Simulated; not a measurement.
# Y8F7S8, r2SCAN: a self-consistent calculation at fixed positions

Program: an electronic-structure code (development build), plane waves with its own PAW datasets. The cell is a crystal's, with a point defect. It was generated, and needn't be a real material.

## Input

Lengths are in Å, energies in eV and positions fractional. Keys for the starting density, mixing and convergence are left out.

```yaml
crystal:
  lattice:
    - [6.217812, 3.543527, -0.039885]
    - [-2.056971, 3.51645, 0.032449]
    - [3.988573, 0.081793, 17.242451]
  atoms:
    - { symbol: "Y", position: [0.042802, 0.648067, 0.244368] }
    - { symbol: "Y", position: [0.537205, 0.121128, 0.25308] }
    - { symbol: "Y", position: [0.450976, 0.879131, 0.745571] }
    - { symbol: "Y", position: [0.963313, 0.37337, 0.748237] }
    - { symbol: F, position: [0.297925, 0.363776, 0.753743] }
    - { symbol: F, position: [0.79, 0.897292, 0.755488] }
    - { symbol: F, position: [0.714591, 0.62246, 0.25422] }
    - { symbol: S, position: [0.12187, 0.51543, 0.08442] }
    - { symbol: S, position: [0.628559, 0.04424, 0.083802] }
    - { symbol: S, position: [0.035693, 0.282317, 0.586986] }
    - { symbol: S, position: [0.534091, 0.79226, 0.582453] }
    - { symbol: S, position: [0.461881, 0.189915, 0.412897] }
    - { symbol: S, position: [0.954213, 0.711896, 0.41009] }
    - { symbol: S, position: [0.367421, 0.932893, 0.916377] }
    - { symbol: S, position: [0.890629, 0.451004, 0.913257] }
    - { symbol: F, position: [0.38644, 0.627334, 0.246438] }
    - { symbol: F, position: [0.896857, 0.122274, 0.245715] }
    - { symbol: F, position: [0.123009, 0.892852, 0.751273] }
    - { symbol: F, position: [0.626513, 0.37056, 0.746099] }
    - { symbol: "Y", position: [0.004395, 0.003914, 0.997972] }
    - { symbol: "Y", position: [0.503047, 0.491785, 0.996134] }
    - { symbol: "Y", position: [0.248272, 0.762929, 0.501444] }
    - { symbol: "Y", position: [0.750716, 0.257174, 0.498432] }
kpoints:
  mp_grid: { grid: [3, 5, 1], shift: [0.0, 0.0, 0.0] }
magnetization:
  spin_polarized: false
scf:
  occupations: { method: fermi_dirac }
  lower_state_search: "off"
hamiltonian:
  pseudopotentials: { kind: paw }
  xc: r2scan
total_charge: 1
basis:
  ecutwfc: 500
```

## Result

- Free energy: -43851.8046 eV per cell, -1906.6002 eV per atom (its zero depends on the PAW datasets)
- Energy extrapolated to zero smearing: -43851.8030 eV per cell
- Valence electrons: 184
- k-points at the start of the run: 8
- Spin: not polarised

Electrons near each atom are the smooth valence density's integral over a sphere (radii in Å: Y 1.40, F 0.96, S 1.32). The spheres may overlap, only waves up to 11 Å⁻¹ are summed, and the values aren't ionic charges.

| Atom | Electrons |
|---|---|
| Y 1 | 8.65 |
| Y 2 | 8.59 |
| Y 3 | 8.63 |
| Y 4 | 8.63 |
| F 5 | 6.77 |
| F 6 | 6.75 |
| F 7 | 6.75 |
| S 8 | 5.40 |
| S 9 | 5.36 |
| S 10 | 5.39 |
| S 11 | 5.41 |
| S 12 | 5.40 |
| S 13 | 5.37 |
| S 14 | 5.40 |
| S 15 | 5.39 |
| F 16 | 6.75 |
| F 17 | 6.74 |
| F 18 | 6.77 |
| F 19 | 6.75 |
| Y 20 | 8.74 |
| Y 21 | 8.68 |
| Y 22 | 8.69 |
| Y 23 | 8.69 |

Long-wave Fourier components of the smooth valence density, as its integral over the cell times exp(-iG·r), in electrons:

| h k l | d, Å | Re | Im |
|---|---|---|---|
| 0 0 1 | 17.276 | 0.40 | 7.34 |
| 0 0 2 | 8.638 | -26.4 | 0.28 |
| 1 0 0 | 7.022 | -0.58 | 5.41 |
| 1 0 1 | 6.992 | 8.68 | 0.58 |
| 1 0 -1 | 6.108 | -5.72 | -2.37 |
| 1 0 2 | 6.049 | 0.60 | -6.26 |
| 0 0 3 | 5.759 | 0.00 | -6.15 |
| 1 0 -2 | 4.998 | 1.74 | -5.52 |
| 1 0 3 | 4.944 | -6.95 | -0.39 |
| 0 0 4 | 4.319 | 81.8 | 1.58 |
| 1 0 -3 | 4.084 | 2.99 | 1.72 |
| 0 1 0 | 4.053 | -1.19 | 2.87 |
| 1 0 4 | 4.043 | -1.34 | 5.72 |
| 0 1 -1 | 4.038 | -7.83 | -5.60 |

This state isn't known to be the ground state.
